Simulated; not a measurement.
# PbPtLa, r2SCAN: a self-consistent calculation at fixed positions

Program: an electronic-structure code (development build), plane waves with its own PAW datasets. The cell is a known structure type with other elements put in, at an estimated volume. It was generated, and needn't be a real material.

## Input

Lengths are in Å, energies in eV and positions fractional. Keys for the starting density, mixing and convergence are left out.

```yaml
crystal:
  lattice:
    - [0.0, 3.380436, 3.380436]
    - [3.380436, 0.0, 3.380436]
    - [3.380436, 3.380436, 0.0]
  atoms:
    - { symbol: Pb, position: [0.0, 0.0, 0.0] }
    - { symbol: Pt, position: [0.25, 0.25, 0.25] }
    - { symbol: La, position: [0.5, 0.5, 0.5] }
kpoints:
  mp_grid: { grid: [5, 5, 5], shift: [0.0, 0.0, 0.0] }
magnetization:
  spin_polarized: false
scf:
  occupations: { method: fermi_dirac, width: 0.0341 }
  lower_state_search: "off"
hamiltonian:
  pseudopotentials: { kind: paw }
  xc: r2scan
basis:
  ecutwfc: 500
```

## Result

- Free energy: -30724.9673 eV per cell, -10241.6558 eV per atom (its zero depends on the PAW datasets)
- Energy extrapolated to zero smearing: -30724.9530 eV per cell
- Valence electrons: 43
- k-points at the start of the run: 10
- Spin: not polarised

Electrons near each atom are the smooth valence density's integral over a sphere (radii in Å: Pb 1.40, Pt 1.40, La 1.40). The spheres may overlap, only waves up to 11 Å⁻¹ are summed, and the values aren't ionic charges.

| Atom | Electrons |
|---|---|
| Pb 1 | 12.18 |
| Pt 2 | 17.15 |
| La 3 | 8.33 |

Long-wave Fourier components of the smooth valence density, as the integral over the cell of the density times exp(-iG·r), in electrons:

| h k l | d, Å | Re | Im |
|---|---|---|---|
| 0 0 1 | 3.903 | 3.65 | -13.4 |
| 0 1 0 | 3.903 | 3.65 | -13.4 |
| 1 0 0 | 3.903 | 3.65 | -13.4 |
| 1 1 1 | 3.903 | 3.65 | 13.4 |
| 0 1 1 | 3.380 | 1.16 | 0.00 |
| 1 0 1 | 3.380 | 1.16 | 0.00 |
| 1 1 0 | 3.380 | 1.16 | 0.00 |
| 1 2 1 | 2.390 | 16.5 | 0.00 |
| 2 1 1 | 2.390 | 16.5 | 0.00 |
| 0 1 -1 | 2.390 | 16.5 | 0.00 |
| 1 0 -1 | 2.390 | 16.5 | 0.00 |
| 1 1 2 | 2.390 | 16.5 | 0.00 |
| 1 -1 0 | 2.390 | 16.5 | 0.00 |
| 0 1 2 | 2.038 | 2.89 | 6.51 |

This state isn't known to be the ground state.
